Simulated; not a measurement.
# CoMn, PBE: a self-consistent calculation at fixed positions

Program: an electronic-structure code (development build), plane waves with its own PAW datasets. The cell is a known structure type with other elements put in, at an estimated volume, with no exact symmetry. It was generated, and needn't be a real material.

## Input

Lengths are in Å, energies in eV and positions fractional. Keys for the starting density, mixing and convergence are left out.

```yaml
crystal:
  lattice:
    - [2.6677031, 0.09073857, 0.05982028]
    - [-0.04877731, 2.55435728, -0.06893768]
    - [-0.10140272, 0.07540811, 3.64345102]
  atoms:
    - { symbol: Co, position: [0.023639961, 0.990502501, 0.002354549], spin: 1.83, spin_axis: [0.0, 0.0, 1.0] }
    - { symbol: Mn, position: [0.505904834, 0.481271164, 0.510886892], spin: 2.75, spin_axis: [0.51324, 0.0, 0.85825] }
kpoints:
  mp_grid: { grid: [7, 7, 5], shift: [0.0, 0.0, 0.5] }
magnetization:
  noncollinear: true
  spin_orbit: false
scf:
  occupations: { method: fermi_dirac }
hamiltonian:
  pseudopotentials: { kind: paw }
  xc: pbe
basis:
  ecutwfc: 420
```

## Result

The moments were held by a constraint that the input above leaves out: spin_locking {"lock_directions": true}.

- Free energy: -9024.6006 eV per cell, -4512.3003 eV per atom (its zero depends on the PAW datasets)
- Energy extrapolated to zero smearing: -9024.5385 eV per cell
- Valence electrons: 32
- k-points at the start of the run: 123
- Spin: spinor wavefunctions
- Total spin moment of the cell: about (1.1, 0.0, 1.9) μB

Electrons near each atom are the smooth valence density's integral over a sphere (radii in Å: Co 1.39, Mn 1.40). The spheres may overlap, only waves up to 11 Å⁻¹ are summed, and the values aren't ionic charges. The spin moments are the program's own, under a smooth weight round each atom that overlaps its neighbours', so an atom can show some of a neighbour's spin and they needn't add up to the total.

| Atom | Electrons | Spin moment (x, y, z), μB |
|---|---|---|
| Co 1 | 16.79 | 0.02, 0.00, 0.03 |
| Mn 2 | 14.65 | 1.05, 0.00, 1.75 |

Long-wave Fourier components of the smooth valence density, as its integral over the cell times exp(-iG·r), in electrons:

| h k l | d, Å | Re | Im |
|---|---|---|---|
| 0 0 1 | 3.646 | 2.22 | 0.59 |
| 1 0 0 | 2.670 | 2.07 | -1.40 |
| 0 1 0 | 2.555 | 2.24 | -0.41 |
| 1 0 -1 | 2.159 | 18.1 | -1.10 |
| 1 0 1 | 2.149 | 17.9 | -2.48 |
| 0 1 -1 | 2.098 | 17.5 | 2.18 |
| 0 1 1 | 2.087 | 17.6 | 0.82 |
| 1 1 0 | 1.859 | 15.7 | -0.24 |
| 1 -1 0 | 1.833 | 15.3 | -2.86 |
| 0 0 2 | 1.823 | 15.4 | -1.18 |
| 1 1 -1 | 1.661 | 2.00 | -1.48 |
| 1 1 1 | 1.651 | 1.90 | -0.89 |
| 1 -1 1 | 1.638 | 1.89 | -0.43 |
| 1 -1 -1 | 1.637 | 1.82 | -0.99 |
